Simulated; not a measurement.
# F4V2, a composed functional: a self-consistent calculation at fixed positions

Program: an electronic-structure code (development build), plane waves with its own PAW datasets. The cell is a known structure type with other elements put in, then strained and with its atoms displaced. It was generated, and needn't be a real material.

## Input

Lengths are in Å, energies in eV and positions fractional. Keys for the starting density, mixing and convergence are left out.

```yaml
crystal:
  lattice:
    - [4.920926, -0.011373, 0.018598]
    - [-0.011373, 4.919274, -0.004235]
    - [0.012669, -0.002885, 3.356882]
  atoms:
    - { symbol: F, position: [0.291382, 0.337264, 0.936681], spin: 0.0 }
    - { symbol: F, position: [0.168921, 0.823111, 0.533944], spin: 0.0 }
    - { symbol: F, position: [0.711981, 0.7159, 0.014191], spin: 0.0 }
    - { symbol: F, position: [0.817116, 0.20462, 0.476763], spin: 0.0 }
    - { symbol: V, position: [0.986743, 0.062299, 0.989285], spin: 2.0 }
    - { symbol: V, position: [0.48681, 0.491585, 0.476698], spin: -2.0 }
kpoints:
  mp_grid: { grid: [2, 2, 3], shift: [0, 0, 0] }
magnetization:
  spin_polarized: true
scf:
  occupations: { method: cold, width: 0.0172 }
hamiltonian:
  pseudopotentials: { kind: paw }
  xc: { exchange: pbe, correlation: pbe, exx: { coeff: 0.059 } }
basis:
  ecutwfc: 420
```

## Result

The hybrid ran on the mesh above. Its free energy and density were then corrected to a 4×4×5 mesh, by adding the change that a PBE run showed between the two meshes.

- Free energy: -9061.2711 eV per cell, -1510.2119 eV per atom (its zero depends on the PAW datasets)
- Valence electrons: 54
- k-points at the start of the run: 8
- Spin: collinear
- Total spin moment of the cell: about 0.0 μB

Electrons near each atom are the smooth valence density's integral over a sphere (radii in Å: F 0.96, V 1.40). The spheres may overlap, only waves up to 11 Å⁻¹ are summed, and the values aren't ionic charges. The spin moments are the program's own, from other spheres that don't overlap.

| Atom | Electrons | Spin moment, μB |
|---|---|---|
| F 1 | 6.77 | -0.01 |
| F 2 | 6.70 | 0.01 |
| F 3 | 6.70 | 0.00 |
| F 4 | 6.78 | 0.02 |
| V 5 | 12.24 | 2.12 |
| V 6 | 11.94 | -2.14 |

Long-wave Fourier components of the smooth valence density, as its integral over the cell times exp(-iG·r), in electrons:

| h k l | d, Å | Re | Im |
|---|---|---|---|
| 1 0 0 | 4.921 | 2.64 | 0.30 |
| 0 1 0 | 4.919 | -0.81 | -4.10 |
| 1 -1 0 | 3.487 | 20.9 | 5.19 |
| 1 1 0 | 3.471 | 20.0 | -0.38 |
| 0 0 1 | 3.357 | -0.17 | 1.43 |
| 1 0 1 | 2.783 | 12.6 | 2.99 |
| 0 1 -1 | 2.775 | 7.16 | -2.23 |
| 0 1 1 | 2.771 | 8.38 | -0.27 |
| 1 0 -1 | 2.763 | 4.61 | -0.04 |
| 2 0 0 | 2.460 | 0.03 | 2.10 |
| 0 2 0 | 2.460 | -1.33 | -0.81 |
| 1 -1 1 | 2.426 | 15.1 | 5.91 |
| 1 1 1 | 2.418 | -18.2 | -2.77 |
| 1 -1 -1 | 2.410 | 13.8 | 4.50 |

This state isn't known to be the ground state.
